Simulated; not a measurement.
# Pr4Mn4Si4, r2SCAN: a self-consistent calculation at fixed positions

Program: an electronic-structure code (development build), plane waves with its own PAW datasets. The cell is a known structure type with other elements put in, then strained and with its atoms displaced. It was generated, and needn't be a real material.

## Input

Lengths are in Å, energies in eV and positions fractional. Keys for the starting density, mixing and convergence are left out.

```yaml
crystal:
  lattice:
    - [7.092235, 0.017381, -0.012827]
    - [0.010104, 4.124339, -0.022323]
    - [-0.014723, -0.04408, 8.209828]
  atoms:
    - { symbol: Pr, position: [0.068287, 0.260308, 0.678185] }
    - { symbol: Pr, position: [0.473469, 0.69403, 0.196328] }
    - { symbol: Pr, position: [0.530857, 0.218318, 0.828932] }
    - { symbol: Pr, position: [0.983005, 0.770735, 0.312311] }
    - { symbol: Mn, position: [0.165446, 0.233305, 0.068079] }
    - { symbol: Mn, position: [0.361134, 0.735278, 0.565744] }
    - { symbol: Mn, position: [0.638751, 0.248906, 0.446708] }
    - { symbol: Mn, position: [0.867373, 0.752487, 0.947162] }
    - { symbol: Si, position: [0.282087, 0.25378, 0.36627] }
    - { symbol: Si, position: [0.211933, 0.767788, 0.890501] }
    - { symbol: Si, position: [0.770913, 0.232132, 0.132109] }
    - { symbol: Si, position: [0.725813, 0.765493, 0.609863] }
kpoints:
  mp_grid: { grid: [3, 5, 3], shift: [0.0, 0.5, 0.0] }
magnetization:
  spin_polarized: false
scf:
  occupations: { method: fermi_dirac }
  lower_state_search: standard
hamiltonian:
  pseudopotentials: { kind: paw }
  xc: r2scan
basis:
  ecutwfc: 500
```

## Result

- Free energy: -45961.6446 eV per cell, -3830.1370 eV per atom (its zero depends on the PAW datasets)
- Energy extrapolated to zero smearing: -45960.9487 eV per cell
- Valence electrons: 128
- k-points at the start of the run: 23
- Spin: not polarised

Electrons near each atom are the smooth valence density's integral over a sphere (radii in Å: Pr 1.40, Mn 1.40, Si 1.40). The spheres may overlap, only waves up to 11 Å⁻¹ are summed, and the values aren't ionic charges.

| Atom | Electrons |
|---|---|
| Pr 1 | 10.45 |
| Pr 2 | 10.51 |
| Pr 3 | 10.42 |
| Pr 4 | 10.45 |
| Mn 5 | 14.42 |
| Mn 6 | 14.33 |
| Mn 7 | 14.38 |
| Mn 8 | 14.29 |
| Si 9 | 3.52 |
| Si 10 | 3.49 |
| Si 11 | 3.38 |
| Si 12 | 3.34 |

Long-wave Fourier components of the smooth valence density, as its integral over the cell times exp(-iG·r), in electrons:

| h k l | d, Å | Re | Im |
|---|---|---|---|
| 0 0 1 | 8.209 | -0.17 | -1.99 |
| 1 0 0 | 7.092 | -2.16 | -4.74 |
| 1 0 -1 | 5.376 | 15.8 | 0.29 |
| 1 0 1 | 5.357 | 17.5 | -0.72 |
| 0 1 0 | 4.124 | 0.44 | -0.40 |
| 0 0 2 | 4.105 | 14.6 | -2.07 |
| 0 1 -1 | 3.701 | -1.45 | -1.46 |
| 0 1 1 | 3.669 | 5.61 | 1.67 |
| 1 1 0 | 3.573 | 0.89 | 4.22 |
| 1 0 -2 | 3.558 | 22.2 | 2.80 |
| 1 -1 0 | 3.558 | 4.99 | -1.93 |
| 1 0 2 | 3.547 | -23.3 | 2.44 |
| 2 0 0 | 3.546 | 7.23 | -2.92 |
| 1 1 -1 | 3.289 | -25.6 | 5.26 |

This state isn't known to be the ground state.
